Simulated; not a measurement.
# HSiGaCa, a composed functional: a self-consistent calculation at fixed positions

Program: an electronic-structure code (development build), plane waves with its own PAW datasets. The cell is strained, with displaced atoms. It was generated, and needn't be a real material.

## Input

Lengths are in Å, energies in eV and positions fractional. Keys for the starting density, mixing and convergence are left out.

```yaml
crystal:
  lattice:
    - [4.113169, 0.007363, 0.007748]
    - [-2.050208, 3.566208, -0.055589]
    - [0.00902, -0.06952, 4.819077]
  atoms:
    - { symbol: H, position: [0.657386, 0.330483, 0.941382] }
    - { symbol: Si, position: [0.323778, 0.665903, 0.409936] }
    - { symbol: Ga, position: [0.661586, 0.345802, 0.565714] }
    - { symbol: Ca, position: [0.007629, 0.014197, 0.009081] }
kpoints:
  mp_grid: { grid: [5, 5, 4], shift: [0.0, 0.0, 0.5] }
magnetization:
  spin_polarized: false
scf:
  occupations: { method: fermi_dirac }
  lower_state_search: "off"
hamiltonian:
  pseudopotentials: { kind: paw }
  xc: { exchange: r2scan, correlation: pbesol }
basis:
  ecutwfc: 500
```

## Result

- Free energy: -6279.8972 eV per cell, -1569.9743 eV per atom (its zero depends on the PAW datasets)
- Energy extrapolated to zero smearing: -6279.8969 eV per cell
- Valence electrons: 28
- k-points at the start of the run: 50
- Spin: not polarised

Electrons near each atom are the smooth valence density's integral over a sphere (radii in Å: H 0.66, Si 1.40, Ga 1.40, Ca 1.40). The spheres may overlap, only waves up to 11 Å⁻¹ are summed, and the values aren't ionic charges.

| Atom | Electrons |
|---|---|
| H 1 | 0.67 |
| Si 2 | 3.37 |
| Ga 3 | 12.19 |
| Ca 4 | 8.41 |

Long-wave Fourier components of the smooth valence density, as its integral over the cell times exp(-iG·r), in electrons:

| h k l | d, Å | Re | Im |
|---|---|---|---|
| 0 0 1 | 4.817 | -3.89 | 2.93 |
| 1 0 0 | 3.569 | -0.15 | 7.22 |
| 0 1 0 | 3.569 | -0.61 | -7.95 |
| 1 -1 0 | 3.558 | 0.99 | -8.07 |
| 0 1 -1 | 2.908 | 6.50 | 7.15 |
| 1 -1 1 | 2.887 | 12.8 | 4.87 |
| 1 0 -1 | 2.883 | 13.4 | -3.83 |
| 1 0 1 | 2.853 | 5.85 | -7.99 |
| 1 -1 -1 | 2.838 | 4.73 | 7.97 |
| 0 1 1 | 2.829 | 13.4 | 2.80 |
| 0 0 2 | 2.409 | 10.6 | -5.65 |
| 1 1 0 | 2.063 | 11.3 | -0.79 |
| 2 -1 0 | 2.057 | 11.2 | 1.03 |
| 1 -2 0 | 2.056 | 11.1 | 1.81 |

This state isn't known to be the ground state.
